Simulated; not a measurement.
# La6Sb2F6, r2SCAN: a self-consistent calculation at fixed positions

Program: an electronic-structure code (development build), plane waves with its own PAW datasets. The cell is a known structure type with other elements put in, then strained and with its atoms displaced. It was generated, and needn't be a real material.

## Input

Lengths are in Å, energies in eV and positions fractional. Keys for the starting density, mixing and convergence are left out.

```yaml
crystal:
  lattice:
    - [0.027736, 4.222595, 0.061109]
    - [6.601706, -2.064487, -0.228815]
    - [-0.658427, 1.942945, -11.519338]
  atoms:
    - { symbol: La, position: [0.612824, 0.797169, 0.553639] }
    - { symbol: La, position: [0.360207, 0.20396, 0.449764] }
    - { symbol: La, position: [0.652898, 0.367085, 0.102003] }
    - { symbol: La, position: [0.369676, 0.642272, 0.8974] }
    - { symbol: La, position: [0.160489, 0.102495, 0.794038] }
    - { symbol: La, position: [0.85679, 0.899745, 0.205606] }
    - { symbol: Sb, position: [0.120056, 0.557497, 0.312758] }
    - { symbol: Sb, position: [0.888411, 0.434737, 0.685105] }
    - { symbol: F, position: [0.194419, 0.965512, 0.590322] }
    - { symbol: F, position: [0.822041, 0.026848, 0.41327] }
    - { symbol: F, position: [0.425239, 0.064075, 0.197727] }
    - { symbol: F, position: [0.564713, 0.919058, 0.800901] }
    - { symbol: F, position: [0.178709, 0.312282, 0.980351] }
    - { symbol: F, position: [0.833105, 0.686367, 0.01178] }
kpoints:
  mp_grid: { grid: [5, 3, 2], shift: [0.0, 0.5, 0.0] }
magnetization:
  spin_polarized: false
scf:
  occupations: { method: fermi_dirac }
  lower_state_search: "off"
hamiltonian:
  pseudopotentials: { kind: paw }
  xc: r2scan
basis:
  ecutwfc: 500
```

## Result

- Free energy: -55463.9257 eV per cell, -3961.7090 eV per atom (its zero depends on the PAW datasets)
- Energy extrapolated to zero smearing: -55463.7562 eV per cell
- Valence electrons: 138
- k-points at the start of the run: 16
- Spin: not polarised

Electrons near each atom are the smooth valence density's integral over a sphere (radii in Å: La 1.40, Sb 1.40, F 0.96). The spheres may overlap, only waves up to 11 Å⁻¹ are summed, and the values aren't ionic charges.

| Atom | Electrons |
|---|---|
| La 1 | 8.23 |
| La 2 | 8.23 |
| La 3 | 8.25 |
| La 4 | 8.30 |
| La 5 | 8.22 |
| La 6 | 8.22 |
| Sb 7 | 13.16 |
| Sb 8 | 13.16 |
| F 9 | 6.81 |
| F 10 | 6.82 |
| F 11 | 6.79 |
| F 12 | 6.81 |
| F 13 | 6.76 |
| F 14 | 6.77 |

Long-wave Fourier components of the smooth valence density, as its integral over the cell times exp(-iG·r), in electrons:

| h k l | d, Å | Re | Im |
|---|---|---|---|
| 0 0 1 | 11.561 | -2.25 | 0.65 |
| 0 1 0 | 6.616 | 2.50 | 0.52 |
| 0 1 -1 | 5.812 | -12.2 | 0.32 |
| 0 0 2 | 5.781 | -6.16 | -0.13 |
| 0 1 1 | 5.674 | -11.3 | 0.69 |
| 0 1 -2 | 4.414 | 1.75 | 0.25 |
| 0 1 2 | 4.294 | -4.50 | -0.49 |
| 1 0 0 | 4.000 | 6.92 | -1.82 |
| 1 -1 0 | 3.961 | -3.42 | 0.79 |
| 1 0 1 | 3.951 | -3.93 | -0.28 |
| 1 -1 1 | 3.936 | 3.61 | -1.54 |
| 0 0 3 | 3.854 | 4.01 | 1.25 |
| 1 0 -1 | 3.630 | -4.67 | 1.95 |
| 1 -1 -1 | 3.583 | 10.0 | -0.61 |

This state isn't known to be the ground state.
